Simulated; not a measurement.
# YbPt, r2SCAN +U: a self-consistent calculation at fixed positions

Program: an electronic-structure code (development build), plane waves with its own PAW datasets. The system is an isolated atom, molecule or cluster in a periodic box.

## Input

Lengths are in Å, energies in eV and positions fractional. Keys for the starting density, mixing and convergence are left out.

```yaml
crystal:
  lattice:
    - [13.997891, 0.0, 0.0]
    - [0.0, 10.776778, 0.0]
    - [0.0, 0.0, 12.374805]
  atoms:
    - { symbol: Yb, position: [0.758241, 0.220974, 0.744073] }
    - { symbol: Pt, position: [0.934323, 0.277952, 0.601095] }
kpoints:
  mp_grid: { grid: [1, 1, 1], shift: [0.0, 0.0, 0.0] }
magnetization:
  spin_polarized: false
scf:
  occupations: { method: fermi_dirac }
hamiltonian:
  pseudopotentials: { kind: paw }
  xc: r2scan
  hubbard:
    projectors: all-electron-ortho-atomic
    sites: [{ species: Yb, l: f, u_eff: 4.78 }]
basis:
  ecutwfc: 500
```

## Result

- Free energy: -26336.9665 eV per cell, -13168.4832 eV per atom (its zero depends on the PAW datasets)
- Energy extrapolated to zero smearing: -26336.8575 eV per cell
- Valence electrons: 42
- k-points at the start of the run: 1
- Spin: not polarised

Electrons near each atom are the smooth valence density's integral over a sphere (radii in Å: Yb 1.40, Pt 1.40). The spheres may overlap, only waves up to 11 Å⁻¹ are summed, and the values aren't ionic charges.

| Atom | Electrons |
|---|---|
| Yb 1 | 21.96 |
| Pt 2 | 16.69 |

Eigenvalues of the Hubbard occupation matrices (for one spin):

- Yb 1 4f: 1.00 1.00 1.00 1.00 1.00 1.00 1.00

Long-wave Fourier components of the smooth valence density, as its integral over the cell times exp(-iG·r), in electrons:

| h k l | d, Å | Re | Im |
|---|---|---|---|
| 1 0 0 | 13.998 | 17.7 | 30.2 |
| 0 0 1 | 12.375 | -15.2 | 33.5 |
| 0 1 0 | 10.777 | 1.04 | -39.7 |
| 1 0 1 | 9.271 | -39.3 | 4.14 |
| 1 0 -1 | 9.271 | 13.7 | -17.3 |
| 1 1 0 | 8.539 | 26.2 | -13.8 |
| 1 -1 0 | 8.539 | -31.2 | 19.4 |
| 0 1 1 | 8.127 | 33.9 | 16.5 |
| 0 1 -1 | 8.127 | -29.5 | 12.1 |
| 1 1 1 | 7.028 | 2.77 | 36.7 |
| 1 1 -1 | 7.028 | -10.9 | -11.0 |
| 1 -1 1 | 7.028 | -5.02 | -37.8 |
| 1 -1 -1 | 7.028 | 21.5 | 15.3 |
| 2 0 0 | 6.999 | -10.4 | 14.6 |

This state isn't known to be the ground state.
